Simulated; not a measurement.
# AgCrSe2, PBE: a self-consistent calculation at fixed positions

Program: an electronic-structure code (development build), plane waves with its own PAW datasets. The cell is a slab in vacuum. It was generated, and needn't be a real material.

## Input

Lengths are in Å, energies in eV and positions fractional. Keys for the starting density, mixing and convergence are left out.

```yaml
crystal:
  lattice:
    - [3.552258, 0.0, 0.0]
    - [1.828168, 3.245585, 0.0]
    - [0.0, 0.0, 19.825014]
  atoms:
    - { symbol: Ag, position: [0.964122, 0.962609, 0.191687] }
    - { symbol: Cr, position: [0.976863, 0.965061, 0.030595] }
    - { symbol: Se, position: [0.041155, 0.899317, 0.318281] }
    - { symbol: Se, position: [0.652048, 0.631595, 0.105327] }
kpoints:
  mp_grid: { grid: [6, 6, 1], shift: [0.5, 0.5, 0.0] }
magnetization:
  spin_polarized: false
scf:
  occupations: { method: gaussian, width: 0.0295 }
  lower_state_search: "off"
hamiltonian:
  pseudopotentials: { kind: paw }
  xc: pbe
basis:
  ecutwfc: 420
```

## Result

- Free energy: -21902.6985 eV per cell, -5475.6746 eV per atom (its zero depends on the PAW datasets)
- Energy extrapolated to zero smearing: -21902.6965 eV per cell
- Valence electrons: 65
- k-points at the start of the run: 18
- Spin: not polarised

Electrons near each atom are the smooth valence density's integral over a sphere (radii in Å: Ag 1.40, Cr 1.40, Se 1.40). The spheres may overlap, only waves up to 11 Å⁻¹ are summed, and the values aren't ionic charges.

| Atom | Electrons |
|---|---|
| Ag 1 | 18.03 |
| Cr 2 | 12.91 |
| Se 3 | 14.61 |
| Se 4 | 15.08 |

Long-wave Fourier components of the smooth valence density, as the integral over the cell of the density times exp(-iG·r), in electrons:

| h k l | d, Å | Re | Im |
|---|---|---|---|
| 0 0 1 | 19.825 | 26.2 | -44.3 |
| 0 0 2 | 9.912 | -7.41 | -20.4 |
| 0 0 3 | 6.608 | 3.36 | -8.39 |
| 0 0 4 | 4.956 | -3.78 | -12.2 |
| 0 0 5 | 3.965 | -2.48 | 3.59 |
| 0 0 6 | 3.304 | 13.6 | -5.46 |
| 0 1 0 | 3.246 | 23.8 | 20.3 |
| 0 1 1 | 3.203 | 18.5 | -10.4 |
| 0 1 -1 | 3.203 | -10.4 | 24.3 |
| 1 1 0 | 3.137 | 28.6 | 2.34 |
| 1 1 1 | 3.099 | 9.74 | -25.3 |
| 1 1 -1 | 3.099 | 3.67 | 15.6 |
| 1 0 0 | 3.095 | 26.2 | 10.4 |
| 0 1 2 | 3.084 | -2.61 | -0.57 |

This state isn't known to be the ground state. Spin polarisation was switched off, and a magnetic state may lie much lower.
